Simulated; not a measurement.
# Ge2Au2Y2, r2SCAN: a self-consistent calculation at fixed positions

Program: an electronic-structure code (development build), plane waves with its own PAW datasets. The cell is strained, with displaced atoms. It was generated, and needn't be a real material.

## Input

Lengths are in Å, energies in eV and positions fractional. Keys for the starting density, mixing and convergence are left out.

```yaml
crystal:
  lattice:
    - [2.235586, 3.880645, 0.005214]
    - [-2.2346, 3.880076, 0.01366]
    - [-0.013997, 0.018059, 7.400019]
  atoms:
    - { symbol: Ge, position: [0.336237, 0.354642, 0.818218] }
    - { symbol: Ge, position: [0.653812, 0.675674, 0.303416] }
    - { symbol: Au, position: [0.308142, 0.322824, 0.26531] }
    - { symbol: Au, position: [0.655553, 0.674135, 0.775593] }
    - { symbol: "Y", position: [0.034567, 0.000224, 0.025774] }
    - { symbol: "Y", position: [0.037275, 0.982474, 0.575168] }
kpoints:
  mp_grid: { grid: [5, 5, 3], shift: [0.5, 0.5, 0.0] }
magnetization:
  spin_polarized: false
scf:
  occupations: { method: fermi_dirac }
  lower_state_search: "off"
hamiltonian:
  pseudopotentials: { kind: paw }
  xc: r2scan
basis:
  ecutwfc: 500
```

## Result

- Free energy: -42657.0119 eV per cell, -7109.5020 eV per atom (its zero depends on the PAW datasets)
- Energy extrapolated to zero smearing: -42656.9813 eV per cell
- Valence electrons: 88
- k-points at the start of the run: 38
- Spin: not polarised

Electrons near each atom are the smooth valence density's integral over a sphere (radii in Å: Ge 1.40, Au 1.40, Y 1.40). The spheres may overlap, only waves up to 11 Å⁻¹ are summed, and the values aren't ionic charges.

| Atom | Electrons |
|---|---|
| Ge 1 | 13.19 |
| Ge 2 | 13.03 |
| Au 3 | 18.00 |
| Au 4 | 18.07 |
| Y 5 | 8.84 |
| Y 6 | 8.82 |

Long-wave Fourier components of the smooth valence density, as the integral over the cell of the density times exp(-iG·r), in electrons:

| h k l | d, Å | Re | Im |
|---|---|---|---|
| 0 0 1 | 7.400 | 3.14 | 2.12 |
| 1 1 0 | 3.880 | -12.5 | -3.74 |
| 1 0 0 | 3.874 | -11.9 | -4.94 |
| 0 1 0 | 3.873 | -11.1 | 1.73 |
| 0 0 2 | 3.700 | -32.0 | 14.5 |
| 1 1 1 | 3.443 | 3.89 | 9.46 |
| 0 1 1 | 3.440 | -8.02 | -3.94 |
| 1 0 -1 | 3.433 | 5.78 | -3.58 |
| 1 0 1 | 3.431 | -6.55 | -3.88 |
| 1 1 -1 | 3.430 | -3.04 | -1.98 |
| 0 1 -1 | 3.424 | 6.22 | -4.37 |
| 1 1 2 | 2.684 | 23.3 | -12.6 |
| 0 1 2 | 2.683 | 22.4 | -15.2 |
| 1 0 -2 | 2.677 | 23.7 | 13.3 |

This state isn't known to be the ground state.
